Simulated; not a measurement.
# PdHgCl6Cs2, r2SCAN: a self-consistent calculation at fixed positions

Program: an electronic-structure code (development build), plane waves with its own PAW datasets. The cell is strained, with displaced atoms. It was generated, and needn't be a real material.

## Input

Lengths are in Å, energies in eV and positions fractional. Keys for the starting density, mixing and convergence are left out.

```yaml
crystal:
  lattice:
    - [-0.041796, 7.544824, 0.047964]
    - [7.634809, -0.041796, -0.083613]
    - [3.857675, 3.716425, -5.537008]
  atoms:
    - { symbol: Pd, position: [0.009363, 0.003791, 0.987686] }
    - { symbol: Hg, position: [0.500617, 0.522407, 0.99122] }
    - { symbol: Cl, position: [0.28686, 0.278108, 0.428579] }
    - { symbol: Cl, position: [0.718807, 0.717784, 0.557994] }
    - { symbol: Cs, position: [0.752705, 0.247452, 0.505079] }
    - { symbol: Cs, position: [0.251434, 0.747019, 0.507118] }
    - { symbol: Cl, position: [0.230434, 0.222053, 0.982134] }
    - { symbol: Cl, position: [0.218576, 0.781074, 0.998096] }
    - { symbol: Cl, position: [0.79595, 0.7912, 0.990873] }
    - { symbol: Cl, position: [0.793261, 0.232509, 0.994424] }
kpoints:
  mp_grid: { grid: [3, 3, 3], shift: [0.5, 0.0, 0.5] }
magnetization:
  spin_polarized: false
scf:
  occupations: { method: fermi_dirac }
  lower_state_search: "off"
hamiltonian:
  pseudopotentials: { kind: paw }
  xc: r2scan
basis:
  ecutwfc: 500
```

## Result

- Free energy: -38700.5789 eV per cell, -3870.0579 eV per atom (its zero depends on the PAW datasets)
- Energy extrapolated to zero smearing: -38700.5784 eV per cell
- Valence electrons: 98
- k-points at the start of the run: 14
- Spin: not polarised

Electrons near each atom are the smooth valence density's integral over a sphere (radii in Å: Pd 1.40, Hg 1.40, Cl 1.28, Cs 1.40). The spheres may overlap, only waves up to 11 Å⁻¹ are summed, and the values aren't ionic charges.

| Atom | Electrons |
|---|---|
| Pd 1 | 17.34 |
| Hg 2 | 18.47 |
| Cl 3 | 6.18 |
| Cl 4 | 6.19 |
| Cs 5 | 6.67 |
| Cs 6 | 6.67 |
| Cl 7 | 6.24 |
| Cl 8 | 6.24 |
| Cl 9 | 6.28 |
| Cl 10 | 6.20 |

Long-wave Fourier components of the smooth valence density, as its integral over the cell times exp(-iG·r), in electrons:

| h k l | d, Å | Re | Im |
|---|---|---|---|
| 0 1 1 | 6.343 | 0.76 | 2.27 |
| 1 0 0 | 6.265 | 1.21 | -1.13 |
| 0 1 0 | 6.214 | 0.79 | 1.81 |
| 1 0 1 | 6.192 | 1.68 | -0.68 |
| 0 0 1 | 5.518 | 32.6 | 3.42 |
| 1 -1 0 | 5.395 | 32.1 | 1.25 |
| 1 1 1 | 5.337 | 32.4 | -0.98 |
| 1 -1 -1 | 3.905 | 29.4 | -0.66 |
| 1 1 2 | 3.849 | 29.5 | -1.52 |
| 1 1 0 | 3.824 | 29.0 | -2.81 |
| 0 2 1 | 3.817 | 28.6 | -1.78 |
| 1 -1 1 | 3.811 | 28.6 | 2.80 |
| 2 0 1 | 3.772 | 29.1 | 0.75 |
| 0 1 2 | 3.343 | 7.25 | 2.79 |

This state isn't known to be the ground state.
